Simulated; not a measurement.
# TbBPd3, PBE: a self-consistent calculation at fixed positions

Program: an electronic-structure code (development build), plane waves with its own PAW datasets. The cell is strained, with displaced atoms. It was generated, and needn't be a real material.

## Input

Lengths are in Å, energies in eV and positions fractional. Keys for the starting density, mixing and convergence are left out.

```yaml
crystal:
  lattice:
    - [4.348471, -0.068235, -0.092757]
    - [-0.068235, 4.133987, -0.160254]
    - [-0.092757, -0.160254, 4.260079]
  atoms:
    - { symbol: Tb, position: [0.982444, 0.990027, 0.976912] }
    - { symbol: B, position: [0.519625, 0.515371, 0.49527] }
    - { symbol: Pd, position: [0.01908, 0.494231, 0.496509] }
    - { symbol: Pd, position: [0.506846, 0.014007, 0.513226] }
    - { symbol: Pd, position: [0.494267, 0.510759, 0.021674] }
kpoints:
  mp_grid: { grid: [4, 5, 4], shift: [0.0, 0.0, 0.0] }
magnetization:
  spin_polarized: false
scf:
  occupations: { method: fermi_dirac }
  lower_state_search: "off"
hamiltonian:
  pseudopotentials: { kind: paw }
  xc: pbe
basis:
  ecutwfc: 420
```

## Result

- Free energy: -31015.7378 eV per cell, -6203.1476 eV per atom (its zero depends on the PAW datasets)
- Energy extrapolated to zero smearing: -31015.2759 eV per cell
- Valence electrons: 76
- k-points at the start of the run: 42
- Spin: not polarised

Electrons near each atom are the smooth valence density's integral over a sphere (radii in Å: Tb 1.40, B 1.15, Pd 1.40). The spheres may overlap, only waves up to 11 Å⁻¹ are summed, and the values aren't ionic charges.

| Atom | Electrons |
|---|---|
| Tb 1 | 16.95 |
| B 2 | 3.25 |
| Pd 3 | 17.49 |
| Pd 4 | 17.59 |
| Pd 5 | 17.54 |

Long-wave Fourier components of the smooth valence density, as its integral over the cell times exp(-iG·r), in electrons:

| h k l | d, Å | Re | Im |
|---|---|---|---|
| 1 0 0 | 4.343 | -2.10 | 0.24 |
| 0 0 1 | 4.247 | -2.15 | 0.96 |
| 0 1 0 | 4.123 | -1.93 | 0.29 |
| 1 0 -1 | 3.107 | 1.65 | -0.54 |
| 0 1 -1 | 3.080 | 1.37 | -1.77 |
| 1 -1 0 | 3.044 | 1.43 | 3.05 |
| 1 0 1 | 2.971 | 0.93 | 3.65 |
| 1 1 0 | 2.940 | 1.21 | 3.78 |
| 0 1 1 | 2.850 | 1.38 | 7.06 |
| 1 1 -1 | 2.520 | 38.7 | 0.06 |
| 1 -1 1 | 2.505 | 38.2 | -0.13 |
| 1 -1 -1 | 2.445 | 37.0 | 0.93 |
| 1 1 1 | 2.326 | 34.8 | -0.99 |
| 2 0 0 | 2.172 | 33.5 | -0.38 |

This state isn't known to be the ground state.
